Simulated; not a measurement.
# Rh6CaAs4, PBE: a self-consistent calculation at fixed positions

Program: an electronic-structure code (development build), plane waves with its own PAW datasets. The cell is strained, with displaced atoms. It was generated, and needn't be a real material.

## Input

Lengths are in Å, energies in eV and positions fractional. Keys for the starting density, mixing and convergence are left out.

```yaml
crystal:
  lattice:
    - [7.650115, -0.009876, -0.094821]
    - [-3.833611, 6.235782, 0.092628]
    - [-0.049445, 0.027227, 3.828557]
  atoms:
    - { symbol: Rh, position: [0.456593, 0.441678, 0.06436] }
    - { symbol: Rh, position: [0.972923, 0.49559, 0.003193] }
    - { symbol: Rh, position: [0.552598, 0.031712, 0.055944] }
    - { symbol: Ca, position: [0.009947, 0.0816, 0.013955] }
    - { symbol: As, position: [0.790263, 0.215656, 0.487403] }
    - { symbol: As, position: [0.411011, 0.202627, 0.495865] }
    - { symbol: As, position: [0.787939, 0.623896, 0.480001] }
    - { symbol: As, position: [0.340132, 0.647477, 0.061945] }
    - { symbol: Rh, position: [0.225294, 0.800353, 0.463138] }
    - { symbol: Rh, position: [0.5814, 0.745228, 0.45493] }
    - { symbol: Rh, position: [0.169687, 0.379243, 0.50523] }
kpoints:
  mp_grid: { grid: [3, 3, 5], shift: [0.0, 0.5, 0.0] }
magnetization:
  spin_polarized: false
scf:
  occupations: { method: fermi_dirac }
  lower_state_search: "off"
hamiltonian:
  pseudopotentials: { kind: paw }
  xc: pbe
basis:
  ecutwfc: 420
```

## Result

- Free energy: -59659.8186 eV per cell, -5423.6199 eV per atom (its zero depends on the PAW datasets)
- Energy extrapolated to zero smearing: -59659.7028 eV per cell
- Valence electrons: 172
- k-points at the start of the run: 23
- Spin: not polarised

Electrons near each atom are the smooth valence density's integral over a sphere (radii in Å: Rh 1.40, Ca 1.40, As 1.40). The spheres may overlap, only waves up to 11 Å⁻¹ are summed, and the values aren't ionic charges.

| Atom | Electrons |
|---|---|
| Rh 1 | 16.88 |
| Rh 2 | 16.31 |
| Rh 3 | 16.46 |
| Ca 4 | 8.63 |
| As 5 | 14.39 |
| As 6 | 14.30 |
| As 7 | 14.27 |
| As 8 | 15.46 |
| Rh 9 | 16.32 |
| Rh 10 | 16.83 |
| Rh 11 | 16.57 |

Long-wave Fourier components of the smooth valence density, as its integral over the cell times exp(-iG·r), in electrons:

| h k l | d, Å | Re | Im |
|---|---|---|---|
| 1 -1 0 | 6.525 | -15.7 | 17.2 |
| 1 0 0 | 6.511 | -21.3 | -10.5 |
| 0 1 0 | 6.230 | -24.6 | 0.34 |
| 0 0 1 | 3.827 | -17.9 | -23.4 |
| 2 -1 0 | 3.824 | -7.00 | -1.83 |
| 1 -2 0 | 3.654 | -12.4 | -2.49 |
| 1 1 0 | 3.646 | -8.40 | 0.26 |
| 1 -1 -1 | 3.344 | -11.4 | 8.26 |
| 1 0 -1 | 3.320 | -0.05 | -17.1 |
| 0 1 1 | 3.282 | 2.26 | 0.12 |
| 1 0 1 | 3.280 | -4.24 | 6.69 |
| 2 -2 0 | 3.263 | 12.6 | -2.14 |
| 1 -1 1 | 3.260 | -2.68 | 10.9 |
| 2 0 0 | 3.256 | 5.99 | 7.95 |

This state isn't known to be the ground state.
